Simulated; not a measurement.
# Ba2S6Ta2, PBEsol: a self-consistent calculation at fixed positions

Program: an electronic-structure code (development build), plane waves with its own PAW datasets. The cell matches entry 4343774 of the Crystallography Open Database, at 1.024 times its volume per atom.

## Input

Lengths are in Å, energies in eV and positions fractional. Keys for the starting density, mixing and convergence are left out.

```yaml
crystal:
  lattice:
    - [6.900612, 0.0, 0.0]
    - [-3.450306, 5.976105, 0.0]
    - [0.0, 0.0, 5.789821]
  atoms:
    - { symbol: Ba, position: [0.3333, 0.6667, 0.75] }
    - { symbol: Ba, position: [0.6666, 0.3333, 0.25] }
    - { symbol: S, position: [0.1686, 0.3372, 0.25] }
    - { symbol: S, position: [0.8314, 0.1686, 0.75] }
    - { symbol: S, position: [0.6628, 0.8314, 0.25] }
    - { symbol: S, position: [0.8314, 0.6628, 0.75] }
    - { symbol: S, position: [0.1686, 0.8314, 0.25] }
    - { symbol: S, position: [0.3372, 0.1686, 0.75] }
    - { symbol: Ta, position: [0.0, 0.0, 0.0] }
    - { symbol: Ta, position: [0.0, 0.0, 0.5] }
kpoints:
  mp_grid: { grid: [3, 3, 3], shift: [0.0, 0.0, 0.0] }
magnetization:
  spin_polarized: false
scf:
  occupations: { method: gaussian, width: 0.1813 }
  lower_state_search: "off"
hamiltonian:
  pseudopotentials: { kind: paw }
  xc: pbesol
basis:
  ecutwfc: 420
```

## Result

- Free energy: -36663.1228 eV per cell, -3666.3123 eV per atom (its zero depends on the PAW datasets)
- Energy extrapolated to zero smearing: -36663.1047 eV per cell
- Valence electrons: 82
- k-points at the start of the run: 8
- Spin: not polarised

Electrons near each atom are the smooth valence density's integral over a sphere (radii in Å: Ba 1.40, S 1.32, Ta 1.40). The spheres may overlap, only waves up to 11 Å⁻¹ are summed, and the values aren't ionic charges.

| Atom | Electrons |
|---|---|
| Ba 1 | 7.29 |
| Ba 2 | 7.29 |
| S 3 | 5.41 |
| S 4 | 5.41 |
| S 5 | 5.41 |
| S 6 | 5.41 |
| S 7 | 5.41 |
| S 8 | 5.41 |
| Ta 9 | 11.33 |
| Ta 10 | 11.33 |

Long-wave Fourier components of the smooth valence density, as its integral over the cell times exp(-iG·r), in electrons:

| h k l | d, Å | Re | Im |
|---|---|---|---|
| 1 0 0 | 5.976 | 18.6 | 0.00 |
| 1 -1 0 | 5.976 | 18.6 | 0.00 |
| 0 1 0 | 5.976 | 18.6 | 0.00 |
| 1 0 1 | 4.158 | 2.19 | 0.00 |
| 1 0 -1 | 4.158 | -2.19 | 0.00 |
| 1 -1 1 | 4.158 | -2.19 | 0.00 |
| 1 -1 -1 | 4.158 | 2.19 | 0.00 |
| 0 1 1 | 4.158 | -2.19 | 0.00 |
| 0 1 -1 | 4.158 | 2.19 | 0.00 |
| 2 -1 0 | 3.450 | 17.0 | 0.01 |
| 1 1 0 | 3.450 | 17.0 | 0.00 |
| 1 -2 0 | 3.450 | 17.0 | 0.00 |
| 2 0 0 | 2.988 | 1.79 | 0.00 |
| 2 -2 0 | 2.988 | 1.79 | 0.00 |

This state isn't known to be the ground state.
